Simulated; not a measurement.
# RbTaO3, PBE: a self-consistent calculation at fixed positions

Program: an electronic-structure code (development build), plane waves with its own PAW datasets. The cell is a known structure type with other elements put in, then strained and with its atoms displaced. It was generated, and needn't be a real material.

## Input

Lengths are in Å, energies in eV and positions fractional. Keys for the starting density, mixing and convergence are left out.

```yaml
crystal:
  lattice:
    - [-4.160134, -0.061356, -0.06689]
    - [0.00404, -2.840401, 2.932059]
    - [0.091215, 2.983731, 3.075061]
  atoms:
    - { symbol: Rb, position: [0.006275, 0.996043, 0.987306] }
    - { symbol: Ta, position: [0.49779, 0.502249, 0.502422] }
    - { symbol: O, position: [0.008048, 0.484853, 0.501543] }
    - { symbol: O, position: [0.498248, 0.995456, 0.490754] }
    - { symbol: O, position: [0.507571, 0.493431, 0.978928] }
kpoints:
  mp_grid: { grid: [4, 5, 4], shift: [0.5, 0.5, 0.0] }
magnetization:
  spin_polarized: false
scf:
  occupations: { method: fermi_dirac }
  lower_state_search: "off"
hamiltonian:
  pseudopotentials: { kind: paw }
  xc: pbe
basis:
  ecutwfc: 420
```

## Result

- Free energy: -14906.9782 eV per cell, -2981.3956 eV per atom (its zero depends on the PAW datasets)
- Energy extrapolated to zero smearing: -14906.9782 eV per cell
- Valence electrons: 40
- k-points at the start of the run: 40
- Spin: not polarised

Electrons near each atom are the smooth valence density's integral over a sphere (radii in Å: Rb 1.40, Ta 1.40, O 0.95). The spheres may overlap, only waves up to 11 Å⁻¹ are summed, and the values aren't ionic charges.

| Atom | Electrons |
|---|---|
| Rb 1 | 7.54 |
| Ta 2 | 11.27 |
| O 3 | 5.69 |
| O 4 | 5.72 |
| O 5 | 5.66 |

Long-wave Fourier components of the smooth valence density, as the integral over the cell of the density times exp(-iG·r), in electrons:

| h k l | d, Å | Re | Im |
|---|---|---|---|
| 0 0 1 | 4.280 | -8.06 | 1.08 |
| 1 0 0 | 4.157 | -7.92 | -0.43 |
| 0 1 0 | 4.080 | -7.84 | -0.29 |
| 1 0 -1 | 3.048 | 6.18 | 0.52 |
| 0 1 1 | 3.000 | 6.04 | -0.58 |
| 1 0 1 | 2.920 | 5.78 | 0.33 |
| 1 -1 0 | 2.913 | 5.74 | 0.26 |
| 1 1 0 | 2.911 | 5.72 | -0.46 |
| 0 1 -1 | 2.909 | 5.72 | 0.81 |
| 1 -1 -1 | 2.469 | 9.53 | -2.37 |
| 1 1 -1 | 2.416 | 9.41 | -0.76 |
| 1 1 1 | 2.398 | 9.33 | 1.25 |
| 1 -1 1 | 2.352 | 9.12 | -0.27 |
| 0 0 2 | 2.140 | 16.0 | 1.44 |

This state isn't known to be the ground state.
